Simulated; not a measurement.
# LaInAg2, a composed functional: a self-consistent calculation at fixed positions

Program: an electronic-structure code (development build), plane waves with its own PAW datasets. The cell is a known structure type with other elements put in, at an estimated volume. It was generated, and needn't be a real material.

## Input

Lengths are in Å, energies in eV and positions fractional. Keys for the starting density, mixing and convergence are left out.

```yaml
crystal:
  lattice:
    - [0.0, 3.593841, 3.593841]
    - [3.593841, 0.0, 3.593841]
    - [3.593841, 3.593841, 0.0]
  atoms:
    - { symbol: La, position: [0.5, 0.5, 0.5] }
    - { symbol: In, position: [0.0, 0.0, 0.0] }
    - { symbol: Ag, position: [0.25, 0.25, 0.25] }
    - { symbol: Ag, position: [0.75, 0.75, 0.75] }
kpoints:
  mp_grid: { grid: [4, 4, 4], shift: [0.0, 0.0, 0.0] }
magnetization:
  spin_polarized: false
scf:
  occupations: { method: fermi_dirac }
  lower_state_search: "off"
hamiltonian:
  pseudopotentials: { kind: paw }
  xc: { exchange: r2scan, correlation: pbesol }
basis:
  ecutwfc: 500
```

## Result

- Free energy: -27122.0267 eV per cell, -6780.5067 eV per atom (its zero depends on the PAW datasets)
- Energy extrapolated to zero smearing: -27121.9934 eV per cell
- Valence electrons: 62
- k-points at the start of the run: 8
- Spin: not polarised

Electrons near each atom are the smooth valence density's integral over a sphere (radii in Å: La 1.40, In 1.40, Ag 1.40). The spheres may overlap, only waves up to 11 Å⁻¹ are summed, and the values aren't ionic charges.

| Atom | Electrons |
|---|---|
| La 1 | 8.23 |
| In 2 | 11.43 |
| Ag 3 | 18.12 |
| Ag 4 | 18.12 |

Long-wave Fourier components of the smooth valence density, as its integral over the cell times exp(-iG·r), in electrons:

| h k l | d, Å | Re | Im |
|---|---|---|---|
| 0 0 1 | 4.150 | 3.42 | 0.00 |
| 0 1 0 | 4.150 | 3.42 | 0.00 |
| 1 0 0 | 4.150 | 3.42 | 0.00 |
| 1 1 1 | 4.150 | 3.42 | 0.00 |
| 0 1 1 | 3.594 | -14.5 | 0.00 |
| 1 0 1 | 3.594 | -14.5 | 0.00 |
| 1 1 0 | 3.594 | -14.5 | 0.00 |
| 0 1 -1 | 2.541 | 31.2 | 0.00 |
| 1 0 -1 | 2.541 | 31.2 | 0.00 |
| 1 1 2 | 2.541 | 31.2 | 0.00 |
| 1 2 1 | 2.541 | 31.2 | 0.00 |
| 1 -1 0 | 2.541 | 31.2 | 0.00 |
| 2 1 1 | 2.541 | 31.2 | 0.00 |
| 0 1 2 | 2.167 | 3.42 | 0.00 |

This state isn't known to be the ground state.
